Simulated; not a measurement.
# Si2Cd, PBE: a self-consistent calculation at fixed positions

Program: an electronic-structure code (development build), plane waves with its own PAW datasets. The cell is a known structure type with other elements put in, then strained and with its atoms displaced. It was generated, and needn't be a real material.

## Input

Lengths are in Å, energies in eV and positions fractional. Keys for the starting density, mixing and convergence are left out.

```yaml
crystal:
  lattice:
    - [3.83227, -0.007887, 0.116226]
    - [-1.922966, 3.345496, -0.046516]
    - [0.130292, 0.015012, 4.219837]
  atoms:
    - { symbol: Si, position: [0.341185, 0.687827, 0.494159] }
    - { symbol: Si, position: [0.674911, 0.299864, 0.507388] }
    - { symbol: Cd, position: [0.997304, 0.999002, 0.991253] }
kpoints:
  mp_grid: { grid: [5, 5, 4], shift: [0.0, 0.0, 0.0] }
magnetization:
  spin_polarized: false
scf:
  occupations: { method: fermi_dirac }
  lower_state_search: "off"
hamiltonian:
  pseudopotentials: { kind: paw }
  xc: pbe
basis:
  ecutwfc: 420
```

## Result

- Free energy: -9524.0858 eV per cell, -3174.6953 eV per atom (its zero depends on the PAW datasets)
- Energy extrapolated to zero smearing: -9524.0647 eV per cell
- Valence electrons: 28
- k-points at the start of the run: 51
- Spin: not polarised

Electrons near each atom are the smooth valence density's integral over a sphere (radii in Å: Si 1.40, Cd 1.40). The spheres may overlap, only waves up to 11 Å⁻¹ are summed, and the values aren't ionic charges.

| Atom | Electrons |
|---|---|
| Si 1 | 3.78 |
| Si 2 | 3.78 |
| Cd 3 | 18.73 |

Long-wave Fourier components of the smooth valence density, as its integral over the cell times exp(-iG·r), in electrons:

| h k l | d, Å | Re | Im |
|---|---|---|---|
| 0 0 1 | 4.214 | 11.8 | 0.90 |
| 0 1 0 | 3.341 | 13.5 | 0.05 |
| 1 -1 0 | 3.327 | 12.5 | 0.32 |
| 1 0 0 | 3.315 | 12.9 | 0.32 |
| 1 0 1 | 2.680 | 13.1 | 0.85 |
| 1 -1 1 | 2.677 | 13.4 | 0.71 |
| 0 1 1 | 2.627 | 12.7 | 0.76 |
| 0 1 -1 | 2.609 | 12.5 | -0.57 |
| 1 -1 -1 | 2.551 | 12.6 | -0.59 |
| 1 0 -1 | 2.536 | 12.5 | -0.48 |
| 0 0 2 | 2.107 | 10.2 | 1.07 |
| 1 -2 0 | 1.929 | 8.64 | 0.06 |
| 1 1 0 | 1.921 | 8.52 | 0.21 |
| 2 -1 0 | 1.913 | 8.56 | 0.26 |

This state isn't known to be the ground state.
